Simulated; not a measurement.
# CH4, r2SCAN: a self-consistent calculation at fixed positions

Program: an electronic-structure code (development build), plane waves with its own PAW datasets. The system is an isolated atom, molecule or cluster in a periodic box.

## Input

Lengths are in Å, energies in eV and positions fractional. Keys for the starting density, mixing and convergence are left out.

```yaml
crystal:
  lattice:
    - [12.752626, 0.0, 0.0]
    - [0.0, 12.920465, 0.0]
    - [0.0, 0.0, 12.984078]
  atoms:
    - { symbol: C, position: [0.482934197, 0.505878507, 0.500221954] }
    - { symbol: H, position: [0.4445933, 0.537395913, 0.564819423] }
    - { symbol: H, position: [0.453517373, 0.562676844, 0.435180577] }
    - { symbol: H, position: [0.443078826, 0.437323156, 0.471291367] }
    - { symbol: H, position: [0.556921174, 0.507859207, 0.502824913] }
kpoints:
  mp_grid: { grid: [1, 1, 1], shift: [0.0, 0.0, 0.0] }
magnetization:
  spin_polarized: false
scf:
  occupations: { method: fermi_dirac }
  lower_state_search: "off"
hamiltonian:
  pseudopotentials: { kind: paw }
  xc: r2scan
total_charge: -1
basis:
  ecutwfc: 500
```

## Result

- Free energy: -317.1927 eV per cell, -63.4385 eV per atom (its zero depends on the PAW datasets)
- Energy extrapolated to zero smearing: -317.1228 eV per cell
- Valence electrons: 9
- k-points at the start of the run: 1
- Spin: not polarised

Electrons near each atom are the smooth valence density's integral over a sphere (radii in Å: C 1.06, H 0.66). The spheres may overlap, only waves up to 11 Å⁻¹ are summed, and the values aren't ionic charges.

| Atom | Electrons |
|---|---|
| C 1 | 4.73 |
| H 2 | 0.92 |
| H 3 | 0.78 |
| H 4 | 0.87 |
| H 5 | 1.08 |

Long-wave Fourier components of the smooth valence density, as its integral over the cell times exp(-iG·r), in electrons:

| h k l | d, Å | Re | Im |
|---|---|---|---|
| 0 0 1 | 12.984 | -7.65 | -0.20 |
| 0 1 0 | 12.921 | -7.63 | 0.55 |
| 1 0 0 | 12.753 | -7.48 | -1.06 |
| 0 1 1 | 9.159 | 7.21 | -0.24 |
| 0 1 -1 | 9.159 | 7.24 | -0.45 |
| 1 0 1 | 9.098 | 7.13 | 1.09 |
| 1 0 -1 | 9.098 | 7.23 | 0.81 |
| 1 1 0 | 9.076 | 7.21 | 0.54 |
| 1 -1 0 | 9.076 | 7.13 | 1.35 |
| 1 1 1 | 7.439 | -6.87 | -0.62 |
| 1 1 -1 | 7.439 | -6.92 | -0.43 |
| 1 -1 1 | 7.439 | -6.78 | -1.34 |
| 1 -1 -1 | 7.439 | -6.86 | -1.10 |
| 0 0 2 | 6.492 | 6.60 | 0.27 |

This state isn't known to be the ground state.
